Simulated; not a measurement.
# F10Ag2B, PBEsol: a self-consistent calculation at fixed positions

Program: an electronic-structure code (development build), plane waves with its own PAW datasets. The cell is a crystal's, with a point defect. It was generated, and needn't be a real material.

## Input

Lengths are in Å, energies in eV and positions fractional. Keys for the starting density, mixing and convergence are left out.

```yaml
crystal:
  lattice:
    - [6.755867, 0.150885, -0.037158]
    - [0.150885, 6.925649, 0.205171]
    - [-0.02225, 0.122854, 4.151701]
  atoms:
    - { symbol: F, position: [0.339665, 0.579732, 0.20564] }
    - { symbol: F, position: [0.942062, 0.288358, 0.153158] }
    - { symbol: F, position: [0.166065, 0.90227, 0.184719] }
    - { symbol: F, position: [0.625438, 0.15852, 0.203687] }
    - { symbol: F, position: [0.703786, 0.399619, 0.74644] }
    - { symbol: F, position: [0.058781, 0.686064, 0.819417] }
    - { symbol: F, position: [0.825063, 0.09396, 0.77594] }
    - { symbol: F, position: [0.401461, 0.830204, 0.795107] }
    - { symbol: F, position: [0.259457, 0.243339, 0.734618] }
    - { symbol: F, position: [0.76175, 0.757869, 0.325224] }
    - { symbol: Ag, position: [0.239631, 0.251699, 0.207487] }
    - { symbol: Ag, position: [0.769773, 0.731855, 0.824037] }
    - { symbol: B, position: [0.25711, 0.779277, 0.998603] }
kpoints:
  mp_grid: { grid: [3, 3, 4], shift: [0.0, 0.5, 0.0] }
magnetization:
  spin_polarized: false
scf:
  occupations: { method: fermi_dirac }
  lower_state_search: "off"
hamiltonian:
  pseudopotentials: { kind: paw }
  xc: pbesol
total_charge: 1
basis:
  ecutwfc: 420
```

## Result

- Free energy: -23187.8183 eV per cell, -1783.6783 eV per atom (its zero depends on the PAW datasets)
- Energy extrapolated to zero smearing: -23187.5435 eV per cell
- Valence electrons: 110
- k-points at the start of the run: 19
- Spin: not polarised

Electrons near each atom are the smooth valence density's integral over a sphere (radii in Å: F 0.96, Ag 1.40, B 1.15). The spheres may overlap, only waves up to 11 Å⁻¹ are summed, and the values aren't ionic charges.

| Atom | Electrons |
|---|---|
| F 1 | 6.61 |
| F 2 | 6.42 |
| F 3 | 6.83 |
| F 4 | 6.31 |
| F 5 | 6.33 |
| F 6 | 6.67 |
| F 7 | 6.30 |
| F 8 | 6.80 |
| F 9 | 6.58 |
| F 10 | 6.56 |
| Ag 11 | 17.74 |
| Ag 12 | 17.76 |
| B 13 | 5.13 |

Long-wave Fourier components of the smooth valence density, as its integral over the cell times exp(-iG·r), in electrons:

| h k l | d, Å | Re | Im |
|---|---|---|---|
| 0 1 0 | 6.911 | 1.23 | 1.48 |
| 1 0 0 | 6.751 | 6.44 | -0.69 |
| 1 1 0 | 4.941 | -17.6 | -0.55 |
| 1 -1 0 | 4.725 | 18.5 | -1.12 |
| 0 0 1 | 4.146 | 23.2 | 0.73 |
| 0 1 1 | 3.653 | -20.7 | 0.64 |
| 1 0 -1 | 3.553 | 28.0 | -4.11 |
| 1 0 1 | 3.513 | -19.0 | -2.16 |
| 0 1 -1 | 3.466 | 21.4 | 4.27 |
| 0 2 0 | 3.456 | -44.7 | -3.28 |
| 2 0 0 | 3.375 | -41.6 | 4.51 |
| 1 1 1 | 3.229 | 1.57 | -2.44 |
| 1 -1 -1 | 3.196 | -9.78 | 4.02 |
| 1 2 0 | 3.133 | -0.29 | 0.03 |

This state isn't known to be the ground state.
